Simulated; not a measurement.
# RbHgN3O6, PBEsol: a self-consistent calculation at fixed positions

Program: an electronic-structure code (development build), plane waves with its own PAW datasets. The cell is strained, with displaced atoms. It was generated, and needn't be a real material.

## Input

Lengths are in Å, energies in eV and positions fractional. Keys for the starting density, mixing and convergence are left out.

```yaml
crystal:
  lattice:
    - [5.355512, -0.075109, 0.031142]
    - [-0.075109, 5.332288, -0.004496]
    - [0.031142, -0.004496, 5.403855]
  atoms:
    - { symbol: Rb, position: [0.010684, 0.006366, 0.011725] }
    - { symbol: Hg, position: [0.509194, 0.491088, 0.508648] }
    - { symbol: "N", position: [0.959478, 0.486033, 0.484948] }
    - { symbol: "N", position: [0.497046, 0.973051, 0.505295] }
    - { symbol: "N", position: [0.519811, 0.511988, 0.015474] }
    - { symbol: O, position: [0.011085, 0.248884, 0.51636] }
    - { symbol: O, position: [0.993713, 0.786907, 0.528061] }
    - { symbol: O, position: [0.497244, 0.013457, 0.237357] }
    - { symbol: O, position: [0.477971, 0.993245, 0.755603] }
    - { symbol: O, position: [0.248711, 0.51888, 0.0027] }
    - { symbol: O, position: [0.764665, 0.502918, 0.00433] }
kpoints:
  mp_grid: { grid: [4, 4, 4], shift: [0.5, 0.5, 0.5] }
magnetization:
  spin_polarized: false
scf:
  occupations: { method: fermi_dirac }
  lower_state_search: "off"
hamiltonian:
  pseudopotentials: { kind: paw }
  xc: pbesol
total_charge: -2
basis:
  ecutwfc: 420
```

## Result

- Free energy: -21351.6009 eV per cell, -1941.0546 eV per atom (its zero depends on the PAW datasets)
- Energy extrapolated to zero smearing: -21351.4007 eV per cell
- Valence electrons: 82
- k-points at the start of the run: 32
- Spin: not polarised

Electrons near each atom are the smooth valence density's integral over a sphere (radii in Å: Rb 1.40, Hg 1.40, N 1.02, O 0.95). The spheres may overlap, only waves up to 11 Å⁻¹ are summed, and the values aren't ionic charges.

| Atom | Electrons |
|---|---|
| Rb 1 | 7.53 |
| Hg 2 | 18.64 |
| N 3 | 5.12 |
| N 4 | 5.16 |
| N 5 | 5.29 |
| O 6 | 5.80 |
| O 7 | 5.46 |
| O 8 | 5.57 |
| O 9 | 5.71 |
| O 10 | 5.56 |
| O 11 | 5.77 |

Long-wave Fourier components of the smooth valence density, as its integral over the cell times exp(-iG·r), in electrons:

| h k l | d, Å | Re | Im |
|---|---|---|---|
| 0 0 1 | 5.404 | -14.0 | 0.96 |
| 1 0 0 | 5.354 | -14.0 | 0.99 |
| 0 1 0 | 5.331 | -13.2 | -0.01 |
| 1 -1 0 | 3.832 | 7.38 | -2.99 |
| 1 0 1 | 3.825 | 7.46 | -1.52 |
| 0 1 -1 | 3.798 | 6.95 | 1.05 |
| 0 1 1 | 3.792 | 5.04 | 1.39 |
| 1 0 -1 | 3.781 | 5.83 | -1.78 |
| 1 1 0 | 3.725 | 7.29 | -3.80 |
| 1 -1 1 | 3.139 | -1.73 | 1.63 |
| 1 -1 -1 | 3.112 | -2.15 | 0.45 |
| 1 1 1 | 3.077 | 0.11 | 1.27 |
| 1 1 -1 | 3.057 | -0.95 | 0.28 |
| 0 0 2 | 2.702 | 30.8 | -4.82 |

This state isn't known to be the ground state.
